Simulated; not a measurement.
# S8Zn2Yb4, r2SCAN: a self-consistent calculation at fixed positions

Program: an electronic-structure code (development build), plane waves with its own PAW datasets. The cell is a known structure type with other elements put in, then strained and with its atoms displaced. It was generated, and needn't be a real material.

## Input

Lengths are in Å, energies in eV and positions fractional. Keys for the starting density, mixing and convergence are left out.

```yaml
crystal:
  lattice:
    - [-0.045586, 5.457862, 5.320826]
    - [5.470102, -0.082587, 5.357827]
    - [5.440076, 5.464837, -0.052561]
  atoms:
    - { symbol: S, position: [0.394216, 0.378157, 0.385158] }
    - { symbol: S, position: [0.40141, 0.839264, 0.894582] }
    - { symbol: S, position: [0.380946, 0.366901, 0.883618] }
    - { symbol: S, position: [0.858297, 0.36472, 0.883084] }
    - { symbol: S, position: [0.880576, 0.356626, 0.368927] }
    - { symbol: S, position: [0.876173, 0.869306, 0.882773] }
    - { symbol: S, position: [0.369935, 0.875093, 0.377065] }
    - { symbol: S, position: [0.891999, 0.86017, 0.391439] }
    - { symbol: Zn, position: [0.998059, 0.015736, 0.978596] }
    - { symbol: Zn, position: [0.240006, 0.276018, 0.255723] }
    - { symbol: Yb, position: [0.628079, 0.614929, 0.629066] }
    - { symbol: Yb, position: [0.133641, 0.636813, 0.615539] }
    - { symbol: Yb, position: [0.643935, 0.629652, 0.110383] }
    - { symbol: Yb, position: [0.623567, 0.156488, 0.614799] }
kpoints:
  mp_grid: { grid: [3, 3, 3], shift: [0.5, 0.5, 0.5] }
magnetization:
  spin_polarized: false
scf:
  occupations: { method: fermi_dirac }
  lower_state_search: standard
hamiltonian:
  pseudopotentials: { kind: paw }
  xc: r2scan
basis:
  ecutwfc: 500
```

## Result

- Free energy: -69143.1281 eV per cell, -4938.7949 eV per atom (its zero depends on the PAW datasets)
- Energy extrapolated to zero smearing: -69142.7781 eV per cell
- Valence electrons: 168
- k-points at the start of the run: 14
- Spin: not polarised

Electrons near each atom are the smooth valence density's integral over a sphere (radii in Å: S 1.32, Zn 1.40, Yb 1.40). The spheres may overlap, only waves up to 11 Å⁻¹ are summed, and the values aren't ionic charges.

| Atom | Electrons |
|---|---|
| S 1 | 5.46 |
| S 2 | 5.38 |
| S 3 | 5.41 |
| S 4 | 5.42 |
| S 5 | 5.48 |
| S 6 | 5.46 |
| S 7 | 5.37 |
| S 8 | 5.36 |
| Zn 9 | 11.25 |
| Zn 10 | 11.23 |
| Yb 11 | 22.01 |
| Yb 12 | 22.05 |
| Yb 13 | 22.10 |
| Yb 14 | 22.09 |

Long-wave Fourier components of the smooth valence density, as its integral over the cell times exp(-iG·r), in electrons:

| h k l | d, Å | Re | Im |
|---|---|---|---|
| 0 1 0 | 6.347 | -24.5 | 17.0 |
| 0 0 1 | 6.303 | -19.7 | 20.4 |
| 1 0 0 | 6.290 | -18.5 | 21.7 |
| 1 1 1 | 6.221 | -23.3 | -16.0 |
| 1 0 1 | 5.502 | -1.08 | 1.54 |
| 0 1 1 | 5.478 | 1.33 | 2.13 |
| 1 1 0 | 5.365 | 6.59 | -0.09 |
| 1 -1 0 | 3.909 | 18.9 | -4.14 |
| 0 1 -1 | 3.873 | 18.7 | 3.32 |
| 1 1 2 | 3.855 | 18.4 | 0.89 |
| 1 0 -1 | 3.839 | 18.9 | 5.96 |
| 1 2 1 | 3.827 | 18.9 | -1.66 |
| 2 1 1 | 3.810 | 18.3 | -1.43 |
| 1 -1 1 | 3.336 | 38.9 | -23.1 |

This state isn't known to be the ground state.
